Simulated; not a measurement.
# Ir2C2O8, PBE: a self-consistent calculation at fixed positions

Program: an electronic-structure code (development build), plane waves with its own PAW datasets. The cell is a known structure type with other elements put in, then strained and with its atoms displaced. It was generated, and needn't be a real material.

## Input

Lengths are in Å, energies in eV and positions fractional. Keys for the starting density, mixing and convergence are left out.

```yaml
crystal:
  lattice:
    - [2.626659, 4.032016, -0.000268]
    - [2.738997, -4.10624, 0.012709]
    - [-0.01452, 0.010006, -6.458807]
  atoms:
    - { symbol: Ir, position: [0.014906, 0.008934, 0.018386] }
    - { symbol: Ir, position: [0.01008, 0.013981, 0.488373] }
    - { symbol: C, position: [0.341921, 0.632487, 0.743857] }
    - { symbol: C, position: [0.650184, 0.40068, 0.246932] }
    - { symbol: O, position: [0.244863, 0.717295, 0.978911] }
    - { symbol: O, position: [0.715929, 0.211758, 0.458556] }
    - { symbol: O, position: [0.741008, 0.247348, 0.037033] }
    - { symbol: O, position: [0.222456, 0.734171, 0.541502] }
    - { symbol: O, position: [0.712054, 0.795619, 0.754603] }
    - { symbol: O, position: [0.263323, 0.212266, 0.25701] }
    - { symbol: O, position: [0.776223, 0.713801, 0.242729] }
    - { symbol: O, position: [0.290786, 0.316109, 0.756088] }
kpoints:
  mp_grid: { grid: [4, 4, 3], shift: [0.0, 0.0, 0.0] }
magnetization:
  spin_polarized: false
scf:
  occupations: { method: fermi_dirac }
  lower_state_search: "off"
hamiltonian:
  pseudopotentials: { kind: paw }
  xc: pbe
basis:
  ecutwfc: 420
```

## Result

- Free energy: -28892.9088 eV per cell, -2407.7424 eV per atom (its zero depends on the PAW datasets)
- Energy extrapolated to zero smearing: -28892.7931 eV per cell
- Valence electrons: 90
- k-points at the start of the run: 26
- Spin: not polarised

Electrons near each atom are the smooth valence density's integral over a sphere (radii in Å: Ir 1.40, C 1.06, O 0.95). The spheres may overlap, only waves up to 11 Å⁻¹ are summed, and the values aren't ionic charges.

| Atom | Electrons |
|---|---|
| Ir 1 | 15.84 |
| Ir 2 | 15.92 |
| C 3 | 3.91 |
| C 4 | 3.83 |
| O 5 | 5.46 |
| O 6 | 5.48 |
| O 7 | 5.48 |
| O 8 | 5.57 |
| O 9 | 5.56 |
| O 10 | 5.69 |
| O 11 | 5.77 |
| O 12 | 5.60 |

Long-wave Fourier components of the smooth valence density, as its integral over the cell times exp(-iG·r), in electrons:

| h k l | d, Å | Re | Im |
|---|---|---|---|
| 0 0 1 | 6.459 | 0.46 | -3.24 |
| 0 1 0 | 4.536 | 20.8 | -1.19 |
| 1 0 0 | 4.423 | 19.9 | -2.09 |
| 1 -1 0 | 4.068 | 22.1 | -0.01 |
| 0 1 -1 | 3.722 | 6.10 | 3.64 |
| 0 1 1 | 3.703 | -9.45 | -2.54 |
| 1 0 -1 | 3.653 | -7.75 | 4.36 |
| 1 0 1 | 3.646 | 7.74 | -4.15 |
| 1 -1 1 | 3.447 | -10.5 | -2.10 |
| 1 -1 -1 | 3.437 | 10.9 | 2.33 |
| 0 0 2 | 3.229 | 14.5 | -1.37 |
| 1 1 0 | 2.682 | 20.6 | 3.02 |
| 0 1 -2 | 2.638 | 17.5 | -1.28 |
| 0 1 2 | 2.624 | 21.1 | -1.39 |

This state isn't known to be the ground state.
